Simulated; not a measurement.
# Cr4V2C4, PBE: a self-consistent calculation at fixed positions

Program: an electronic-structure code (development build), plane waves with its own PAW datasets. The cell is strained, with displaced atoms. It was generated, and needn't be a real material.

## Input

Lengths are in Å, energies in eV and positions fractional. Keys for the starting density, mixing and convergence are left out.

```yaml
crystal:
  lattice:
    - [2.930884, 0.017205, 0.003734]
    - [1.437458, -4.709219, -0.015204]
    - [-0.009157, -0.025739, -7.127708]
  atoms:
    - { symbol: Cr, position: [0.15174, 0.684062, 0.935407] }
    - { symbol: Cr, position: [0.83653, 0.2785, 0.440282] }
    - { symbol: Cr, position: [0.858611, 0.299071, 0.069208] }
    - { symbol: Cr, position: [0.155722, 0.713057, 0.566808] }
    - { symbol: V, position: [0.374524, 0.181723, 0.744079] }
    - { symbol: V, position: [0.545699, 0.820282, 0.267956] }
    - { symbol: C, position: [0.76198, 0.487053, 0.761042] }
    - { symbol: C, position: [0.270122, 0.517999, 0.249861] }
    - { symbol: C, position: [0.460737, 0.00375, 0.980057] }
    - { symbol: C, position: [0.460539, 0.016533, 0.509881] }
kpoints:
  mp_grid: { grid: [6, 4, 3], shift: [0.0, 0.5, 0.5] }
magnetization:
  spin_polarized: false
scf:
  occupations: { method: fermi_dirac }
  lower_state_search: "off"
hamiltonian:
  pseudopotentials: { kind: paw }
  xc: pbe
basis:
  ecutwfc: 420
```

## Result

- Free energy: -20340.0692 eV per cell, -2034.0069 eV per atom (its zero depends on the PAW datasets)
- Energy extrapolated to zero smearing: -20339.9355 eV per cell
- Valence electrons: 98
- k-points at the start of the run: 36
- Spin: not polarised

Electrons near each atom are the smooth valence density's integral over a sphere (radii in Å: Cr 1.40, V 1.40, C 1.06). The spheres may overlap, only waves up to 11 Å⁻¹ are summed, and the values aren't ionic charges.

| Atom | Electrons |
|---|---|
| Cr 1 | 13.96 |
| Cr 2 | 14.05 |
| Cr 3 | 13.89 |
| Cr 4 | 13.90 |
| V 5 | 13.40 |
| V 6 | 12.98 |
| C 7 | 3.86 |
| C 8 | 3.86 |
| C 9 | 3.98 |
| C 10 | 4.27 |

Long-wave Fourier components of the smooth valence density, as its integral over the cell times exp(-iG·r), in electrons:

| h k l | d, Å | Re | Im |
|---|---|---|---|
| 0 0 1 | 7.128 | -1.78 | 0.94 |
| 0 1 0 | 4.718 | -3.98 | -0.94 |
| 0 1 1 | 3.947 | -1.96 | -0.60 |
| 0 1 -1 | 3.921 | -5.64 | -0.23 |
| 0 0 2 | 3.564 | 9.91 | 1.10 |
| 0 1 2 | 2.853 | -6.98 | -0.23 |
| 0 1 -2 | 2.834 | -2.65 | -1.07 |
| 1 0 0 | 2.808 | 2.83 | -4.67 |
| 1 1 0 | 2.789 | 5.78 | -3.24 |
| 1 0 -1 | 2.617 | -12.6 | -2.52 |
| 1 0 1 | 2.609 | 16.6 | 1.28 |
| 1 1 -1 | 2.598 | 12.5 | 3.23 |
| 1 1 1 | 2.597 | -16.7 | -3.16 |
| 0 0 3 | 2.376 | 1.53 | 0.86 |

This state isn't known to be the ground state.
